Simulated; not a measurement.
# IrCl6Ba, PBE: a self-consistent calculation at fixed positions

Program: an electronic-structure code (development build), plane waves with its own PAW datasets. The cell is a known structure type with other elements put in, then strained and with its atoms displaced. It was generated, and needn't be a real material.

## Input

Lengths are in Å, energies in eV and positions fractional. Keys for the starting density, mixing and convergence are left out.

```yaml
crystal:
  lattice:
    - [4.602193, 2.569399, 2.969595]
    - [-4.698975, 2.636977, 3.057599]
    - [0.010133, -5.208673, 3.015629]
  atoms:
    - { symbol: Ir, position: [0.989695, 0.012786, 0.00157] }
    - { symbol: Cl, position: [0.226956, 0.31064, 0.942762] }
    - { symbol: Cl, position: [0.917361, 0.213809, 0.335985] }
    - { symbol: Cl, position: [0.330979, 0.940122, 0.24097] }
    - { symbol: Cl, position: [0.780762, 0.651392, 0.035526] }
    - { symbol: Cl, position: [0.055255, 0.764374, 0.659154] }
    - { symbol: Cl, position: [0.65656, 0.089611, 0.756295] }
    - { symbol: Ba, position: [0.494981, 0.524354, 0.51615] }
kpoints:
  mp_grid: { grid: [3, 3, 3], shift: [0.5, 0.0, 0.5] }
magnetization:
  spin_polarized: false
scf:
  occupations: { method: fermi_dirac }
  lower_state_search: "off"
hamiltonian:
  pseudopotentials: { kind: paw }
  xc: pbe
basis:
  ecutwfc: 420
```

## Result

- Free energy: -24370.7204 eV per cell, -3046.3400 eV per atom (its zero depends on the PAW datasets)
- Energy extrapolated to zero smearing: -24370.6207 eV per cell
- Valence electrons: 69
- k-points at the start of the run: 14
- Spin: not polarised

Electrons near each atom are the smooth valence density's integral over a sphere (radii in Å: Ir 1.40, Cl 1.28, Ba 1.40). The spheres may overlap, only waves up to 11 Å⁻¹ are summed, and the values aren't ionic charges.

| Atom | Electrons |
|---|---|
| Ir 1 | 15.76 |
| Cl 2 | 6.27 |
| Cl 3 | 6.19 |
| Cl 4 | 6.14 |
| Cl 5 | 6.18 |
| Cl 6 | 6.16 |
| Cl 7 | 6.14 |
| Ba 8 | 7.24 |

Long-wave Fourier components of the smooth valence density, as its integral over the cell times exp(-iG·r), in electrons:

| h k l | d, Å | Re | Im |
|---|---|---|---|
| 0 1 0 | 6.058 | 14.3 | -1.55 |
| 1 0 0 | 5.917 | 14.0 | 1.35 |
| 0 0 1 | 5.913 | 13.1 | 1.25 |
| 1 -1 0 | 4.650 | 15.1 | 0.51 |
| 0 1 -1 | 4.572 | 15.0 | -0.73 |
| 1 0 -1 | 4.515 | 17.2 | 1.51 |
| 0 1 1 | 3.957 | 10.9 | -3.87 |
| 1 0 1 | 3.914 | 11.6 | 0.05 |
| 1 1 0 | 3.912 | 12.5 | -0.82 |
| 1 -1 -1 | 3.657 | 13.1 | -0.68 |
| 1 -1 1 | 3.653 | 15.2 | 0.39 |
| 1 1 -1 | 3.584 | 11.8 | -0.23 |
| 0 2 0 | 3.029 | 6.75 | -5.29 |
| 1 1 1 | 3.014 | -14.4 | -1.55 |

This state isn't known to be the ground state.
